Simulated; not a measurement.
# K3Au3Sb2, PBE: a self-consistent calculation at fixed positions

Program: an electronic-structure code (development build), plane waves with its own PAW datasets. The cell is disordered. It was generated, and needn't be a real material.

## Input

Lengths are in Å, energies in eV and positions fractional. Keys for the starting density, mixing and convergence are left out.

```yaml
crystal:
  lattice:
    - [6.07683, -0.445783, 0.191711]
    - [-1.127986, 6.639403, -0.754974]
    - [1.170065, -0.323937, 6.294258]
  atoms:
    - { symbol: K, position: [0.935456, 0.737828, 0.316937] }
    - { symbol: Au, position: [0.006822, 0.502028, 0.680916] }
    - { symbol: Au, position: [0.770887, 0.098136, 0.670395] }
    - { symbol: Au, position: [0.631727, 0.709794, 0.78731] }
    - { symbol: Sb, position: [0.607992, 0.391315, 0.002928] }
    - { symbol: Sb, position: [0.242912, 0.876538, 0.86737] }
    - { symbol: K, position: [0.990597, 0.222027, 0.14888] }
    - { symbol: K, position: [0.423367, 0.270165, 0.478751] }
kpoints:
  mp_grid: { grid: [3, 3, 3], shift: [0.5, 0.0, 0.5] }
magnetization:
  spin_polarized: false
scf:
  occupations: { method: gaussian, width: 0.0191 }
  lower_state_search: "off"
hamiltonian:
  pseudopotentials: { kind: paw }
  xc: pbe
basis:
  ecutwfc: 420
```

## Result

- Free energy: -57031.0069 eV per cell, -7128.8759 eV per atom (its zero depends on the PAW datasets)
- Energy extrapolated to zero smearing: -57031.0063 eV per cell
- Valence electrons: 114
- k-points at the start of the run: 14
- Spin: not polarised

Electrons near each atom are the smooth valence density's integral over a sphere (radii in Å: K 1.40, Au 1.40, Sb 1.40). The spheres may overlap, only waves up to 11 Å⁻¹ are summed, and the values aren't ionic charges.

| Atom | Electrons |
|---|---|
| K 1 | 7.90 |
| Au 2 | 17.82 |
| Au 3 | 17.81 |
| Au 4 | 17.82 |
| Sb 5 | 13.14 |
| Sb 6 | 13.02 |
| K 7 | 7.89 |
| K 8 | 7.88 |

Long-wave Fourier components of the smooth valence density, as its integral over the cell times exp(-iG·r), in electrons:

| h k l | d, Å | Re | Im |
|---|---|---|---|
| 0 1 0 | 6.508 | -8.48 | 0.28 |
| 0 0 1 | 6.192 | 4.36 | 42.0 |
| 1 0 0 | 5.821 | 5.76 | 23.1 |
| 1 -1 0 | 4.873 | -7.66 | -4.20 |
| 0 1 -1 | 4.850 | 11.1 | 6.37 |
| 1 0 1 | 4.681 | -24.0 | -6.82 |
| 1 -1 1 | 4.426 | -8.19 | -25.8 |
| 0 1 1 | 4.193 | -14.6 | 4.85 |
| 1 1 0 | 3.948 | 2.91 | -2.76 |
| 1 0 -1 | 3.906 | 1.24 | 1.13 |
| 1 -1 -1 | 3.424 | 17.4 | 4.48 |
| 1 1 1 | 3.381 | 25.1 | -26.4 |
| 1 1 -1 | 3.279 | 10.4 | -17.6 |
| 0 2 0 | 3.254 | -7.88 | -0.79 |

This state isn't known to be the ground state.
